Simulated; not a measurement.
# P4O10, r2SCAN: a self-consistent calculation at fixed positions

Program: an electronic-structure code (development build), plane waves with its own PAW datasets. The cell matches entry 1544347 of the Crystallography Open Database, at 0.991 times its volume per atom.

## Input

Lengths are in Å, energies in eV and positions fractional. Keys for the starting density, mixing and convergence are left out.

```yaml
crystal:
  lattice:
    - [0.0, 4.045559, 2.624753]
    - [0.0, -4.045559, 2.624753]
    - [8.132995, 0.0, -2.624753]
  atoms:
    - { symbol: P, position: [0.34417, 0.00537, 0.34954] }
    - { symbol: P, position: [0.65583, 0.99463, 0.65046] }
    - { symbol: P, position: [0.74463, 0.90583, 0.15046] }
    - { symbol: P, position: [0.75537, 0.59417, 0.84954] }
    - { symbol: O, position: [0.51308, 0.34308, 0.38796] }
    - { symbol: O, position: [0.95512, 0.12512, 0.61204] }
    - { symbol: O, position: [0.87512, 0.20512, 0.11204] }
    - { symbol: O, position: [0.09308, 0.76308, 0.88796] }
    - { symbol: O, position: [0.45859, 0.81943, 0.22682] }
    - { symbol: O, position: [0.59261, 0.23177, 0.77318] }
    - { symbol: O, position: [0.98177, 0.84261, 0.27318] }
    - { symbol: O, position: [0.56943, 0.70859, 0.72682] }
    - { symbol: O, position: [0.3566, 0.8566, 0.5] }
    - { symbol: O, position: [0.6066, 0.6066, 0.0] }
kpoints:
  mp_grid: { grid: [4, 4, 3], shift: [0.5, 0.5, 0.5] }
magnetization:
  spin_polarized: false
scf:
  occupations: { method: fermi_dirac, width: 0.0718 }
  lower_state_search: "off"
hamiltonian:
  pseudopotentials: { kind: paw }
  xc: r2scan
basis:
  ecutwfc: 500
```

## Result

- Free energy: -8726.0054 eV per cell, -623.2861 eV per atom (its zero depends on the PAW datasets)
- Energy extrapolated to zero smearing: -8726.0054 eV per cell
- Valence electrons: 80
- k-points at the start of the run: 16
- Spin: not polarised

Electrons near each atom are the smooth valence density's integral over a sphere (radii in Å: P 1.39, O 0.95). The spheres may overlap, only waves up to 11 Å⁻¹ are summed, and the values aren't ionic charges.

| Atom | Electrons |
|---|---|
| P 1 | 9.73 |
| P 2 | 9.73 |
| P 3 | 9.73 |
| P 4 | 9.73 |
| O 5 | 5.94 |
| O 6 | 5.94 |
| O 7 | 5.94 |
| O 8 | 5.94 |
| O 9 | 6.11 |
| O 10 | 6.11 |
| O 11 | 6.11 |
| O 12 | 6.11 |
| O 13 | 6.09 |
| O 14 | 6.09 |

Long-wave Fourier components of the smooth valence density, as its integral over the cell times exp(-iG·r), in electrons:

| h k l | d, Å | Re | Im |
|---|---|---|---|
| 0 1 0 | 4.251 | 11.3 | 10.9 |
| 0 1 -1 | 4.251 | -10.9 | 11.3 |
| 1 0 0 | 4.251 | -10.9 | 11.3 |
| 1 0 -1 | 4.251 | 11.3 | 10.9 |
| 0 0 2 | 4.066 | -8.95 | 0.00 |
| 1 -1 1 | 3.622 | 3.16 | 0.00 |
| 1 -1 -1 | 3.622 | 3.16 | 0.00 |
| 0 1 1 | 3.418 | -6.38 | 0.64 |
| 0 1 -2 | 3.418 | 0.64 | 6.38 |
| 1 0 1 | 3.418 | 0.64 | 6.38 |
| 1 0 -2 | 3.418 | -6.38 | 0.64 |
| 1 -1 2 | 2.868 | 23.4 | 0.00 |
| 1 -1 -2 | 2.868 | -23.4 | 0.00 |
| 0 1 2 | 2.617 | -9.24 | -9.28 |

This state isn't known to be the ground state.
